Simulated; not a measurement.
# Eu4Sr2Ru4, PBE: a self-consistent calculation at fixed positions

Program: an electronic-structure code (development build), plane waves with its own PAW datasets. The cell is disordered. It was generated, and needn't be a real material.

## Input

Lengths are in Å, energies in eV and positions fractional. Keys for the starting density, mixing and convergence are left out.

```yaml
crystal:
  lattice:
    - [6.324421, -0.686282, -0.226144]
    - [0.023277, 6.568688, 0.624799]
    - [-0.184141, 0.871203, 6.339444]
  atoms:
    - { symbol: Eu, position: [0.033235, 0.072863, 0.005776] }
    - { symbol: Eu, position: [0.417506, 0.35793, 0.185847] }
    - { symbol: Eu, position: [0.237834, 0.580964, 0.713087] }
    - { symbol: Eu, position: [0.676317, 0.368042, 0.761772] }
    - { symbol: Sr, position: [0.943033, 0.282834, 0.391273] }
    - { symbol: Sr, position: [0.843397, 0.791043, 0.438156] }
    - { symbol: Ru, position: [0.64837, 0.919906, 0.776225] }
    - { symbol: Ru, position: [0.41031, 0.905672, 0.357608] }
    - { symbol: Ru, position: [0.303042, 0.106512, 0.647772] }
    - { symbol: Ru, position: [0.853176, 0.63863, 0.047786] }
kpoints:
  mp_grid: { grid: [3, 3, 3], shift: [0.0, 0.5, 0.5] }
magnetization:
  spin_polarized: false
scf:
  occupations: { method: fermi_dirac }
  lower_state_search: "off"
hamiltonian:
  pseudopotentials: { kind: paw }
  xc: pbe
basis:
  ecutwfc: 420
```

## Result

- Free energy: -65637.0182 eV per cell, -6563.7018 eV per atom (its zero depends on the PAW datasets)
- Energy extrapolated to zero smearing: -65635.4037 eV per cell
- Valence electrons: 152
- k-points at the start of the run: 14
- Spin: not polarised

Electrons near each atom are the smooth valence density's integral over a sphere (radii in Å: Eu 1.40, Sr 1.40, Ru 1.40). The spheres may overlap, only waves up to 11 Å⁻¹ are summed, and the values aren't ionic charges.

| Atom | Electrons |
|---|---|
| Eu 1 | 14.91 |
| Eu 2 | 14.83 |
| Eu 3 | 14.82 |
| Eu 4 | 14.94 |
| Sr 5 | 8.28 |
| Sr 6 | 8.29 |
| Ru 7 | 14.96 |
| Ru 8 | 14.88 |
| Ru 9 | 15.01 |
| Ru 10 | 14.99 |

Long-wave Fourier components of the smooth valence density, as its integral over the cell times exp(-iG·r), in electrons:

| h k l | d, Å | Re | Im |
|---|---|---|---|
| 0 1 0 | 6.396 | 8.05 | -4.69 |
| 1 0 0 | 6.319 | -8.29 | -0.43 |
| 0 0 1 | 6.222 | 2.80 | 16.7 |
| 0 1 1 | 5.058 | -8.22 | -1.34 |
| 1 -1 0 | 4.717 | 8.22 | -10.9 |
| 1 0 -1 | 4.562 | 18.5 | 19.6 |
| 1 0 1 | 4.315 | 10.2 | 9.32 |
| 1 1 0 | 4.302 | -13.7 | -2.63 |
| 1 -1 -1 | 4.198 | 28.1 | 4.60 |
| 0 1 -1 | 4.033 | -9.62 | -2.68 |
| 1 1 1 | 3.740 | 1.28 | 9.15 |
| 1 -1 1 | 3.434 | 14.1 | -16.1 |
| 1 1 -1 | 3.366 | 14.0 | 1.93 |
| 0 2 0 | 3.198 | 9.47 | 5.84 |

This state isn't known to be the ground state.
